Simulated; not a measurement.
# WSc, r2SCAN: a self-consistent calculation at fixed positions

Program: an electronic-structure code (development build), plane waves with its own PAW datasets. The system is an isolated atom, molecule or cluster in a periodic box.

## Input

Lengths are in Å, energies in eV and positions fractional. Keys for the starting density, mixing and convergence are left out.

```yaml
crystal:
  lattice:
    - [12.938149, 0.0, 0.0]
    - [0.0, 12.938149, 0.0]
    - [0.0, 0.0, 12.938149]
  atoms:
    - { symbol: W, position: [0.5, 0.5, 0.376318971], spin: 4.0 }
    - { symbol: Sc, position: [0.5, 0.5, 0.623681029], spin: 1.0 }
kpoints:
  mp_grid: { grid: [1, 1, 1], shift: [0.0, 0.0, 0.0] }
magnetization:
  spin_polarized: true
scf:
  occupations: { method: fermi_dirac }
hamiltonian:
  pseudopotentials: { kind: paw }
  xc: r2scan
basis:
  ecutwfc: 500
```

## Result

- Free energy: -12527.2085 eV per cell, -6263.6043 eV per atom (its zero depends on the PAW datasets)
- Energy extrapolated to zero smearing: -12527.2040 eV per cell
- Valence electrons: 25
- k-points at the start of the run: 1
- Spin: collinear
- Total spin moment of the cell: about 7.0 μB

Electrons near each atom are the smooth valence density's integral over a sphere (radii in Å: W 1.40, Sc 1.40). The spheres may overlap, only waves up to 11 Å⁻¹ are summed, and the values aren't ionic charges. The spin moments are the program's own, from other spheres that don't overlap.

| Atom | Electrons | Spin moment, μB |
|---|---|---|
| W 1 | 12.05 | 3.88 |
| Sc 2 | 9.31 | 1.09 |

Long-wave Fourier components of the smooth valence density, as its integral over the cell times exp(-iG·r), in electrons:

| h k l | d, Å | Re | Im |
|---|---|---|---|
| 0 0 1 | 12.938 | -17.2 | -2.18 |
| 0 1 0 | 12.938 | -24.0 | 0.00 |
| 1 0 0 | 12.938 | -24.0 | 0.00 |
| 0 1 1 | 9.149 | 16.5 | 2.09 |
| 0 1 -1 | 9.149 | 16.5 | -2.09 |
| 1 0 1 | 9.149 | 16.5 | 2.09 |
| 1 0 -1 | 9.149 | 16.5 | -2.09 |
| 1 1 0 | 9.149 | 23.0 | 0.00 |
| 1 -1 0 | 9.149 | 23.0 | 0.00 |
| 1 1 1 | 7.470 | -15.9 | -2.00 |
| 1 1 -1 | 7.470 | -15.9 | 2.00 |
| 1 -1 1 | 7.470 | -15.9 | -2.00 |
| 1 -1 -1 | 7.470 | -15.9 | 2.00 |
| 0 0 2 | 6.469 | 0.67 | 2.69 |

This state isn't known to be the ground state.
